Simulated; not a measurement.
# BTi2O6, PBE: a self-consistent calculation at fixed positions

Program: an electronic-structure code (development build), plane waves with its own PAW datasets. The cell is a known structure type with other elements put in, at an estimated volume. It was generated, and needn't be a real material.

## Input

Lengths are in Å, energies in eV and positions fractional. Keys for the starting density, mixing and convergence are left out.

```yaml
crystal:
  lattice:
    - [0.0, 3.518979, 0.0]
    - [4.579844, -1.759489, 0.0]
    - [-1.449935, 1.759489, -5.656503]
  atoms:
    - { symbol: B, position: [0.0, 0.0, 0.0] }
    - { symbol: Ti, position: [0.82356, 0.25605, 0.60893] }
    - { symbol: Ti, position: [0.17644, 0.74395, 0.39107] }
    - { symbol: O, position: [0.97718, 0.64608, 0.69172] }
    - { symbol: O, position: [0.02282, 0.35392, 0.30828] }
    - { symbol: O, position: [0.65272, 0.20014, 0.8947] }
    - { symbol: O, position: [0.34728, 0.79986, 0.1053] }
    - { symbol: O, position: [0.28053, 0.15575, 0.59469] }
    - { symbol: O, position: [0.71947, 0.84425, 0.40531] }
kpoints:
  mp_grid: { grid: [6, 4, 3], shift: [0.0, 0.0, 0.0] }
magnetization:
  spin_polarized: false
scf:
  occupations: { method: fermi_dirac }
  lower_state_search: "off"
hamiltonian:
  pseudopotentials: { kind: paw }
  xc: pbe
basis:
  ecutwfc: 420
```

## Result

- Free energy: -8556.9874 eV per cell, -950.7764 eV per atom (its zero depends on the PAW datasets)
- Energy extrapolated to zero smearing: -8556.8948 eV per cell
- Valence electrons: 63
- k-points at the start of the run: 38
- Spin: not polarised

Electrons near each atom are the smooth valence density's integral over a sphere (radii in Å: B 1.15, Ti 1.40, O 0.95). The spheres may overlap, only waves up to 11 Å⁻¹ are summed, and the values aren't ionic charges.

| Atom | Electrons |
|---|---|
| B 1 | 1.79 |
| Ti 2 | 13.62 |
| Ti 3 | 13.62 |
| O 4 | 5.75 |
| O 5 | 5.75 |
| O 6 | 5.57 |
| O 7 | 5.57 |
| O 8 | 5.89 |
| O 9 | 5.89 |

Long-wave Fourier components of the smooth valence density, as its integral over the cell times exp(-iG·r), in electrons:

| h k l | d, Å | Re | Im |
|---|---|---|---|
| 0 0 1 | 5.657 | -17.9 | 0.00 |
| 0 1 0 | 4.436 | 3.72 | 0.00 |
| 0 1 -1 | 4.007 | -12.1 | 0.00 |
| 1 0 0 | 3.222 | 9.94 | 0.00 |
| 1 -1 1 | 3.222 | 9.94 | 0.00 |
| 0 1 1 | 3.133 | 13.5 | 0.00 |
| 1 0 1 | 3.068 | -18.9 | 0.00 |
| 1 -1 0 | 3.068 | -18.9 | 0.00 |
| 0 0 2 | 2.828 | 2.53 | 0.00 |
| 0 1 -2 | 2.709 | 14.3 | 0.00 |
| 1 0 -1 | 2.591 | -1.03 | 0.00 |
| 1 -1 2 | 2.591 | -1.03 | 0.00 |
| 1 -1 -1 | 2.366 | -6.91 | 0.00 |
| 1 0 2 | 2.366 | -6.92 | 0.00 |

This state isn't known to be the ground state.
